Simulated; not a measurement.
# RhCr2Li, r2SCAN +U with spin-orbit coupling: a self-consistent calculation at fixed positions

Program: an electronic-structure code (development build), plane waves with its own PAW datasets. The cell is a known structure type with other elements put in, then strained and with its atoms displaced. It was generated, and needn't be a real material.

## Input

Lengths are in Å, energies in eV and positions fractional. Keys for the starting density, mixing and convergence are left out.

```yaml
crystal:
  lattice:
    - [-0.068187, 2.834403, 2.735123]
    - [2.664001, 0.002616, 2.664321]
    - [2.864335, 2.963935, -0.197718]
  atoms:
    - { symbol: Rh, position: [0.496555, 0.469938, 0.54369], spin: 1, spin_axis: [0.69412, 0.71826, -0.04791] }
    - { symbol: Cr, position: [0.246636, 0.241039, 0.263822], spin: -3, spin_axis: [0.69412, 0.71826, -0.04791] }
    - { symbol: Cr, position: [0.725647, 0.754623, 0.742308], spin: 3, spin_axis: [0.69412, 0.71826, -0.04791] }
    - { symbol: Li, position: [0.005607, 0.999456, 0.998346] }
kpoints:
  mp_grid: { grid: [6, 6, 5], shift: [0.5, 0.0, 0.0] }
magnetization:
  noncollinear: true
  spin_orbit: true
scf:
  occupations: { method: methfessel_paxton, width: 0.2987 }
hamiltonian:
  pseudopotentials: { kind: paw_fr }
  xc: r2scan
  hubbard:
    projectors: all-electron-ortho-atomic
    sites: [{ species: Cr, l: d, u: 4.73, j: 0.7 }]
basis:
  ecutwfc: 500
```

## Result

- Free energy: -13370.6888 eV per cell, -3342.6722 eV per atom (its zero depends on the PAW datasets)
- Energy extrapolated to zero smearing: -13370.6903 eV per cell
- Valence electrons: 48
- k-points at the start of the run: 180
- Spin: spinor wavefunctions
- Total spin moment of the cell: about (-0.1, -0.1, 0.0) μB

Electrons near each atom are the smooth valence density's integral over a sphere (radii in Å: Rh 1.40, Cr 1.40, Li 1.40). The spheres may overlap, only waves up to 11 Å⁻¹ are summed, and the values aren't ionic charges. The spin moments are the program's own, under a smooth weight round each atom that overlaps its neighbours', so an atom can show some of a neighbour's spin and they needn't add up to the total.

| Atom | Electrons | Spin moment (x, y, z), μB |
|---|---|---|
| Rh 1 | 17.05 | 0.00, -0.01, 0.00 |
| Cr 2 | 13.79 | -2.44, -2.52, 0.17 |
| Cr 3 | 13.98 | 2.39, 2.47, -0.17 |
| Li 4 | 3.72 | 0.00, 0.00, 0.00 |

Eigenvalues of the Hubbard occupation matrices (spin and orbital together):

- Cr 2 3d: 0.06 0.07 0.08 0.09 0.09 0.89 0.93 0.95 0.96 0.96
- Cr 3 3d: 0.07 0.07 0.09 0.11 0.11 0.88 0.91 0.94 0.95 0.96

Long-wave Fourier components of the smooth valence density, as its integral over the cell times exp(-iG·r), in electrons:

| h k l | d, Å | Re | Im |
|---|---|---|---|
| 0 0 1 | 3.473 | -10.9 | 3.33 |
| 1 0 0 | 3.272 | -10.9 | -0.45 |
| 1 1 1 | 3.159 | -7.49 | 0.84 |
| 0 1 0 | 3.156 | -8.24 | -2.12 |
| 1 0 1 | 2.894 | -6.27 | -3.95 |
| 1 1 0 | 2.787 | -6.19 | 0.26 |
| 0 1 1 | 2.787 | -6.09 | -0.75 |
| 1 0 -1 | 2.071 | 22.1 | 3.46 |
| 1 1 2 | 2.052 | 21.6 | -1.48 |
| 0 1 -1 | 2.050 | 21.3 | 3.54 |
| 2 1 1 | 1.967 | 20.8 | 1.82 |
| 1 -1 0 | 1.965 | 20.9 | -0.18 |
| 1 2 1 | 1.884 | 19.9 | 1.92 |
| 1 0 2 | 1.792 | -1.03 | 2.91 |

This state isn't known to be the ground state.
